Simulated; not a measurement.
# ReCaBa2O6, PBE: a self-consistent calculation at fixed positions

Program: an electronic-structure code (development build), plane waves with its own PAW datasets. The cell is a known structure type with other elements put in, at an estimated volume. It was generated, and needn't be a real material.

## Input

Lengths are in Å, energies in eV and positions fractional. Keys for the starting density, mixing and convergence are left out.

```yaml
crystal:
  lattice:
    - [0.0, 4.19131898, 4.19131898]
    - [4.19131898, 0.0, 4.19131898]
    - [4.19131898, 4.19131898, 0.0]
  atoms:
    - { symbol: Re, position: [0.0, 0.0, 0.0], spin: 1.0 }
    - { symbol: Ca, position: [0.5, 0.5, 0.5] }
    - { symbol: Ba, position: [0.25, 0.25, 0.25] }
    - { symbol: Ba, position: [0.75, 0.75, 0.75] }
    - { symbol: O, position: [0.771990752, 0.228009248, 0.228009248] }
    - { symbol: O, position: [0.228009248, 0.771990752, 0.771990752] }
    - { symbol: O, position: [0.228009248, 0.771990752, 0.228009248] }
    - { symbol: O, position: [0.771990752, 0.228009248, 0.771990752] }
    - { symbol: O, position: [0.228009248, 0.228009248, 0.771990752] }
    - { symbol: O, position: [0.771990752, 0.771990752, 0.228009248] }
kpoints:
  mp_grid: { grid: [4, 4, 4], shift: [0.0, 0.0, 0.0] }
magnetization:
  spin_polarized: true
scf:
  occupations: { method: fermi_dirac }
hamiltonian:
  pseudopotentials: { kind: paw }
  xc: pbe
basis:
  ecutwfc: 420
```

## Result

- Free energy: -27999.1907 eV per cell, -2799.9191 eV per atom (its zero depends on the PAW datasets)
- Energy extrapolated to zero smearing: -27999.1217 eV per cell
- Valence electrons: 81
- k-points at the start of the run: 8
- Spin: collinear, with every site's spin moment under 0.01 μB

Electrons near each atom are the smooth valence density's integral over a sphere (radii in Å: Re 1.40, Ca 1.40, Ba 1.40, O 0.95). The spheres may overlap, only waves up to 11 Å⁻¹ are summed, and the values aren't ionic charges.

| Atom | Electrons |
|---|---|
| Re 1 | 14.79 |
| Ca 2 | 8.81 |
| Ba 3 | 7.36 |
| Ba 4 | 7.36 |
| O 5 | 5.72 |
| O 6 | 5.72 |
| O 7 | 5.72 |
| O 8 | 5.72 |
| O 9 | 5.72 |
| O 10 | 5.72 |

Long-wave Fourier components of the smooth valence density, as the integral over the cell of the density times exp(-iG·r), in electrons:

| h k l | d, Å | Re | Im |
|---|---|---|---|
| 0 0 1 | 4.840 | 8.18 | 0.00 |
| 0 1 0 | 4.840 | 8.18 | 0.00 |
| 1 0 0 | 4.840 | 8.18 | 0.00 |
| 1 1 1 | 4.840 | 8.18 | 0.00 |
| 0 1 1 | 4.191 | 17.6 | 0.00 |
| 1 0 1 | 4.191 | 17.6 | 0.00 |
| 1 1 0 | 4.191 | 17.6 | 0.00 |
| 1 2 1 | 2.964 | 11.9 | 0.00 |
| 2 1 1 | 2.964 | 11.9 | 0.00 |
| 0 1 -1 | 2.964 | 11.9 | 0.00 |
| 1 0 -1 | 2.964 | 11.9 | 0.00 |
| 1 1 2 | 2.964 | 11.9 | 0.00 |
| 1 -1 0 | 2.964 | 11.9 | 0.00 |
| 0 1 2 | 2.527 | 0.68 | 0.00 |

This state isn't known to be the ground state.
